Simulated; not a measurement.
# TiCs2Cl6, PBEsol: a self-consistent calculation at fixed positions

Program: an electronic-structure code (development build), plane waves with its own PAW datasets. The cell matches entry 1010194 of the Crystallography Open Database, at 0.967 times its volume per atom.

## Input

Lengths are in Å, energies in eV and positions fractional. Keys for the starting density, mixing and convergence are left out.

```yaml
crystal:
  lattice:
    - [0.0, 5.05308705, 5.05308705]
    - [5.05308705, 0.0, 5.05308705]
    - [5.05308705, 5.05308705, 0.0]
  atoms:
    - { symbol: Ti, position: [0.0, 0.0, 0.0] }
    - { symbol: Cs, position: [0.25, 0.25, 0.25] }
    - { symbol: Cs, position: [0.75, 0.75, 0.75] }
    - { symbol: Cl, position: [0.77, 0.23, 0.23] }
    - { symbol: Cl, position: [0.23, 0.77, 0.23] }
    - { symbol: Cl, position: [0.23, 0.77, 0.77] }
    - { symbol: Cl, position: [0.77, 0.23, 0.77] }
    - { symbol: Cl, position: [0.23, 0.23, 0.77] }
    - { symbol: Cl, position: [0.77, 0.77, 0.23] }
kpoints:
  mp_grid: { grid: [3, 3, 3], shift: [0.0, 0.0, 0.0] }
magnetization:
  spin_polarized: false
scf:
  occupations: { method: fermi_dirac }
  lower_state_search: "off"
hamiltonian:
  pseudopotentials: { kind: paw }
  xc: pbesol
basis:
  ecutwfc: 420
```

## Result

- Free energy: -20027.1583 eV per cell, -2225.2398 eV per atom (its zero depends on the PAW datasets)
- Energy extrapolated to zero smearing: -20027.1583 eV per cell
- Valence electrons: 72
- k-points at the start of the run: 4
- Spin: not polarised

Electrons near each atom are the smooth valence density's integral over a sphere (radii in Å: Ti 1.40, Cs 1.40, Cl 1.28). The spheres may overlap, only waves up to 11 Å⁻¹ are summed, and the values aren't ionic charges.

| Atom | Electrons |
|---|---|
| Ti 1 | 11.19 |
| Cs 2 | 6.68 |
| Cs 3 | 6.68 |
| Cl 4 | 6.22 |
| Cl 5 | 6.22 |
| Cl 6 | 6.22 |
| Cl 7 | 6.22 |
| Cl 8 | 6.22 |
| Cl 9 | 6.22 |

Long-wave Fourier components of the smooth valence density, as its integral over the cell times exp(-iG·r), in electrons:

| h k l | d, Å | Re | Im |
|---|---|---|---|
| 0 0 1 | 5.835 | 14.5 | 0.00 |
| 0 1 0 | 5.835 | 14.5 | 0.00 |
| 1 0 0 | 5.835 | 14.5 | 0.00 |
| 1 1 1 | 5.835 | 14.5 | 0.00 |
| 0 1 1 | 5.053 | 9.30 | 0.00 |
| 1 0 1 | 5.053 | 9.30 | 0.00 |
| 1 1 0 | 5.053 | 9.30 | 0.00 |
| 0 1 -1 | 3.573 | 8.01 | 0.00 |
| 1 0 -1 | 3.573 | 8.01 | 0.00 |
| 1 1 2 | 3.573 | 8.01 | 0.00 |
| 1 -1 0 | 3.573 | 8.01 | 0.00 |
| 1 2 1 | 3.573 | 8.01 | 0.00 |
| 2 1 1 | 3.573 | 8.01 | 0.00 |
| 0 1 2 | 3.047 | 6.33 | 0.00 |

This state isn't known to be the ground state.
